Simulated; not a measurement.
# DyO6ReBa2, a composed functional: a self-consistent calculation at fixed positions

Program: an electronic-structure code (development build), plane waves with its own PAW datasets. The cell is a slab in vacuum. It was generated, and needn't be a real material.

## Input

Lengths are in Å, energies in eV and positions fractional. Keys for the starting density, mixing and convergence are left out.

```yaml
crystal:
  lattice:
    - [5.933197, 0.0, 0.0]
    - [-0.004467, -5.705743, 0.0]
    - [0.0, 0.0, 14.201727]
  atoms:
    - { symbol: Dy, position: [0.627267, 0.371063, 0.08315] }
    - { symbol: O, position: [0.358898, 0.6018, 0.072741] }
    - { symbol: O, position: [0.073966, 0.822773, 0.220146] }
    - { symbol: O, position: [0.874747, 0.12506, 0.071948] }
    - { symbol: O, position: [0.571993, 0.338667, 0.221923] }
    - { symbol: O, position: [0.364183, 0.092585, 0.079482] }
    - { symbol: O, position: [0.868521, 0.628965, 0.080739] }
    - { symbol: Re, position: [0.10813, 0.862148, 0.067922] }
    - { symbol: Ba, position: [0.558571, 0.870053, 0.22141] }
    - { symbol: Ba, position: [0.095354, 0.346246, 0.217454] }
kpoints:
  mp_grid: { grid: [3, 3, 1], shift: [0.0, 0.5, 0.0] }
magnetization:
  spin_polarized: false
scf:
  occupations: { method: fermi_dirac }
  lower_state_search: standard
hamiltonian:
  pseudopotentials: { kind: paw }
  xc: { exchange: r2scan, correlation: pbesol }
basis:
  ecutwfc: 500
```

## Result

- Free energy: -36892.9359 eV per cell, -3689.2936 eV per atom (its zero depends on the PAW datasets)
- Energy extrapolated to zero smearing: -36892.7482 eV per cell
- Valence electrons: 91
- k-points at the start of the run: 5
- Spin: not polarised

Electrons near each atom are the smooth valence density's integral over a sphere (radii in Å: Dy 1.40, O 0.95, Re 1.40, Ba 1.40). The spheres may overlap, only waves up to 11 Å⁻¹ are summed, and the values aren't ionic charges.

| Atom | Electrons |
|---|---|
| Dy 1 | 18.49 |
| O 2 | 5.71 |
| O 3 | 5.58 |
| O 4 | 5.74 |
| O 5 | 5.71 |
| O 6 | 5.70 |
| O 7 | 5.77 |
| Re 8 | 13.58 |
| Ba 9 | 7.35 |
| Ba 10 | 7.35 |

Long-wave Fourier components of the smooth valence density, as its integral over the cell times exp(-iG·r), in electrons:

| h k l | d, Å | Re | Im |
|---|---|---|---|
| 0 0 1 | 14.202 | 57.2 | -56.9 |
| 0 0 2 | 7.101 | 5.27 | -54.8 |
| 1 0 0 | 5.933 | -2.69 | 2.54 |
| 0 1 0 | 5.706 | -3.31 | -3.09 |
| 1 0 1 | 5.475 | 0.16 | 5.29 |
| 1 0 -1 | 5.475 | -2.43 | 0.13 |
| 0 1 1 | 5.294 | -5.14 | 0.10 |
| 0 1 -1 | 5.294 | -0.30 | -4.27 |
| 0 0 3 | 4.734 | -6.34 | -28.5 |
| 1 0 2 | 4.553 | 4.69 | 4.43 |
| 1 0 -2 | 4.553 | -2.30 | -0.63 |
| 0 1 2 | 4.448 | -4.20 | 3.89 |
| 0 1 -2 | 4.448 | 2.57 | -3.70 |
| 1 -1 0 | 4.114 | -1.97 | -25.6 |

This state isn't known to be the ground state.
